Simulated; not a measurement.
# PI4, r2SCAN: a self-consistent calculation at fixed positions

Program: an electronic-structure code (development build), plane waves with its own PAW datasets. The system is an isolated atom, molecule or cluster in a periodic box.

## Input

Lengths are in Å, energies in eV and positions fractional. Keys for the starting density, mixing and convergence are left out.

```yaml
crystal:
  lattice:
    - [13.43062, 0.0, 0.0]
    - [0.0, 13.349903, 0.0]
    - [0.0, 0.0, 12.797278]
  atoms:
    - { symbol: P, position: [0.501546996, 0.515176907, 0.519253116] }
    - { symbol: I, position: [0.631260233, 0.533089755, 0.613011155] }
    - { symbol: I, position: [0.368739767, 0.549986091, 0.61035727] }
    - { symbol: I, position: [0.490004494, 0.370969263, 0.454091857] }
    - { symbol: I, position: [0.505978036, 0.629030737, 0.386988845] }
kpoints:
  mp_grid: { grid: [1, 1, 1], shift: [0.0, 0.0, 0.0] }
magnetization:
  spin_polarized: false
scf:
  occupations: { method: fermi_dirac, width: 0.0765 }
  lower_state_search: "off"
hamiltonian:
  pseudopotentials: { kind: paw }
  xc: r2scan
basis:
  ecutwfc: 500
```

## Result

- Free energy: -30867.0069 eV per cell, -6173.4014 eV per atom (its zero depends on the PAW datasets)
- Energy extrapolated to zero smearing: -30866.9538 eV per cell
- Valence electrons: 73
- k-points at the start of the run: 1
- Spin: not polarised

Electrons near each atom are the smooth valence density's integral over a sphere (radii in Å: P 1.39, I 1.40). The spheres may overlap, only waves up to 11 Å⁻¹ are summed, and the values aren't ionic charges.

| Atom | Electrons |
|---|---|
| P 1 | 5.98 |
| I 2 | 15.36 |
| I 3 | 15.31 |
| I 4 | 15.39 |
| I 5 | 15.24 |

Long-wave Fourier components of the smooth valence density, as its integral over the cell times exp(-iG·r), in electrons:

| h k l | d, Å | Re | Im |
|---|---|---|---|
| 1 0 0 | 13.431 | -60.0 | -0.39 |
| 0 1 0 | 13.350 | -59.2 | 9.00 |
| 0 0 1 | 12.797 | -57.9 | 6.34 |
| 1 1 0 | 9.468 | 47.4 | -6.17 |
| 1 -1 0 | 9.468 | 47.3 | 6.04 |
| 1 0 1 | 9.265 | 48.2 | 1.00 |
| 1 0 -1 | 9.265 | 48.2 | 0.19 |
| 0 1 1 | 9.238 | 45.6 | -14.5 |
| 0 1 -1 | 9.238 | 47.7 | 5.58 |
| 1 1 1 | 7.612 | -38.1 | 6.95 |
| 1 1 -1 | 7.612 | -37.4 | -2.59 |
| 1 -1 1 | 7.612 | -37.0 | -0.16 |
| 1 -1 -1 | 7.612 | -38.8 | -4.96 |
| 2 0 0 | 6.715 | 31.6 | 0.69 |

This state isn't known to be the ground state.
